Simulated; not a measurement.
# Rb2H4, ωPBEh: a self-consistent calculation at fixed positions

Program: an electronic-structure code (development build), plane waves with its own PAW datasets. The cell is a known structure type with other elements put in, then strained and with its atoms displaced. It was generated, and needn't be a real material.

## Input

Lengths are in Å, energies in eV and positions fractional. Keys for the starting density, mixing and convergence are left out.

```yaml
crystal:
  lattice:
    - [5.344599, 0.157428, -0.020301]
    - [0.157428, 5.639266, -0.048]
    - [-0.013442, -0.031782, 3.942511]
  atoms:
    - { symbol: Rb, position: [0.999257, 0.02979, 0.011988] }
    - { symbol: Rb, position: [0.518896, 0.526315, 0.513908] }
    - { symbol: H, position: [0.290998, 0.30133, 0.92117] }
    - { symbol: H, position: [0.187545, 0.787879, 0.549803] }
    - { symbol: H, position: [0.698112, 0.686985, 0.98128] }
    - { symbol: H, position: [0.808548, 0.209579, 0.477325] }
kpoints:
  mp_grid: { grid: [2, 2, 3], shift: [0, 0, 0] }
magnetization:
  spin_polarized: false
scf:
  occupations: { method: fermi_dirac, width: 0.0588 }
hamiltonian:
  pseudopotentials: { kind: paw }
  xc: wpbeh
basis:
  ecutwfc: 420
```

## Result

The hybrid ran on the mesh above. Its free energy and density were then corrected to a 4×3×5 mesh, by adding the change that a PBE run showed between the two meshes.

- Free energy: -6595.2682 eV per cell, -1099.2114 eV per atom (its zero depends on the PAW datasets)
- Valence electrons: 22
- k-points at the start of the run: 8
- Spin: not polarised

Electrons near each atom are the smooth valence density's integral over a sphere (radii in Å: Rb 1.40, H 0.66). The spheres may overlap, only waves up to 11 Å⁻¹ are summed, and the values aren't ionic charges.

| Atom | Electrons |
|---|---|
| Rb 1 | 7.52 |
| Rb 2 | 7.54 |
| H 3 | 0.56 |
| H 4 | 0.56 |
| H 5 | 0.57 |
| H 6 | 0.57 |

Long-wave Fourier components of the smooth valence density, as its integral over the cell times exp(-iG·r), in electrons:

| h k l | d, Å | Re | Im |
|---|---|---|---|
| 0 1 0 | 5.632 | -0.27 | -0.16 |
| 1 0 0 | 5.338 | 0.23 | 0.83 |
| 1 1 0 | 3.990 | 11.2 | -2.62 |
| 0 0 1 | 3.942 | -0.02 | 0.74 |
| 1 -1 0 | 3.768 | 10.9 | 1.24 |
| 0 1 -1 | 3.254 | 8.33 | -0.64 |
| 0 1 1 | 3.205 | 7.80 | -2.28 |
| 1 0 -1 | 3.181 | 7.35 | 0.31 |
| 1 0 1 | 3.161 | 8.44 | -1.24 |
| 1 1 -1 | 2.828 | -2.19 | 0.46 |
| 0 2 0 | 2.816 | 4.94 | -2.72 |
| 1 1 1 | 2.781 | -2.41 | 0.06 |
| 1 -1 1 | 2.732 | 2.49 | 0.83 |
| 1 -1 -1 | 2.715 | 2.07 | 0.19 |

This state isn't known to be the ground state.
